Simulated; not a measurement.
# Cs2La2Cd2Cu6, a composed functional: a self-consistent calculation at fixed positions

Program: an electronic-structure code (development build), plane waves with its own PAW datasets. The cell is a known structure type with other elements put in, at an estimated volume. It was generated, and needn't be a real material.

## Input

Lengths are in Å, energies in eV and positions fractional. Keys for the starting density, mixing and convergence are left out.

```yaml
crystal:
  lattice:
    - [4.077902, 0.0, 0.0]
    - [2.038951, -7.34061, 0.0]
    - [0.0, 0.0, -10.69579]
  atoms:
    - { symbol: Cs, position: [0.74568, 0.50864, 0.75] }
    - { symbol: Cs, position: [0.25432, 0.49136, 0.25] }
    - { symbol: La, position: [0.0, 0.0, 0.5] }
    - { symbol: La, position: [0.0, 0.0, 0.0] }
    - { symbol: Cd, position: [0.46032, 0.07936, 0.75] }
    - { symbol: Cd, position: [0.53968, 0.92064, 0.25] }
    - { symbol: Cu, position: [0.0644, 0.8712, 0.75] }
    - { symbol: Cu, position: [0.9356, 0.1288, 0.25] }
    - { symbol: Cu, position: [0.37156, 0.25688, 0.55545] }
    - { symbol: Cu, position: [0.62844, 0.74312, 0.05545] }
    - { symbol: Cu, position: [0.62844, 0.74312, 0.44455] }
    - { symbol: Cu, position: [0.37156, 0.25688, 0.94455] }
kpoints:
  mp_grid: { grid: [5, 3, 2], shift: [0.5, 0.0, 0.0] }
magnetization:
  spin_polarized: false
scf:
  occupations: { method: methfessel_paxton, width: 0.0208 }
  lower_state_search: "off"
hamiltonian:
  pseudopotentials: { kind: paw }
  xc: { exchange: { slater: 0.16, rpw86: 0.84 }, correlation: lyp }
basis:
  ecutwfc: 420
```

## Result

- Free energy: -80175.6610 eV per cell, -6681.3051 eV per atom (its zero depends on the PAW datasets)
- Energy extrapolated to zero smearing: -80175.6607 eV per cell
- Valence electrons: 194
- k-points at the start of the run: 16
- Spin: not polarised

Electrons near each atom are the smooth valence density's integral over a sphere (radii in Å: Cs 1.40, La 1.40, Cd 1.40, Cu 1.40). The spheres may overlap, only waves up to 11 Å⁻¹ are summed, and the values aren't ionic charges.

| Atom | Electrons |
|---|---|
| Cs 1 | 6.69 |
| Cs 2 | 6.69 |
| La 3 | 8.27 |
| La 4 | 8.27 |
| Cd 5 | 19.02 |
| Cd 6 | 19.02 |
| Cu 7 | 18.52 |
| Cu 8 | 18.52 |
| Cu 9 | 18.46 |
| Cu 10 | 18.46 |
| Cu 11 | 18.46 |
| Cu 12 | 18.46 |

Long-wave Fourier components of the smooth valence density, as its integral over the cell times exp(-iG·r), in electrons:

| h k l | d, Å | Re | Im |
|---|---|---|---|
| 0 1 0 | 7.341 | 57.9 | 0.00 |
| 0 1 1 | 6.052 | 14.9 | 0.00 |
| 0 1 -1 | 6.052 | -14.9 | 0.00 |
| 0 0 2 | 5.348 | -13.2 | 0.00 |
| 0 1 2 | 4.322 | -30.7 | 0.00 |
| 0 1 -2 | 4.322 | -30.7 | 0.00 |
| 1 0 0 | 3.929 | -34.0 | 0.00 |
| 1 1 0 | 3.929 | -34.0 | 0.00 |
| 1 0 1 | 3.688 | 27.0 | 0.00 |
| 1 0 -1 | 3.688 | -27.0 | 0.00 |
| 1 1 1 | 3.688 | -27.0 | 0.00 |
| 1 1 -1 | 3.688 | 27.0 | 0.00 |
| 0 2 0 | 3.670 | -29.1 | 0.00 |
| 0 2 1 | 3.472 | -7.17 | 0.00 |

This state isn't known to be the ground state.
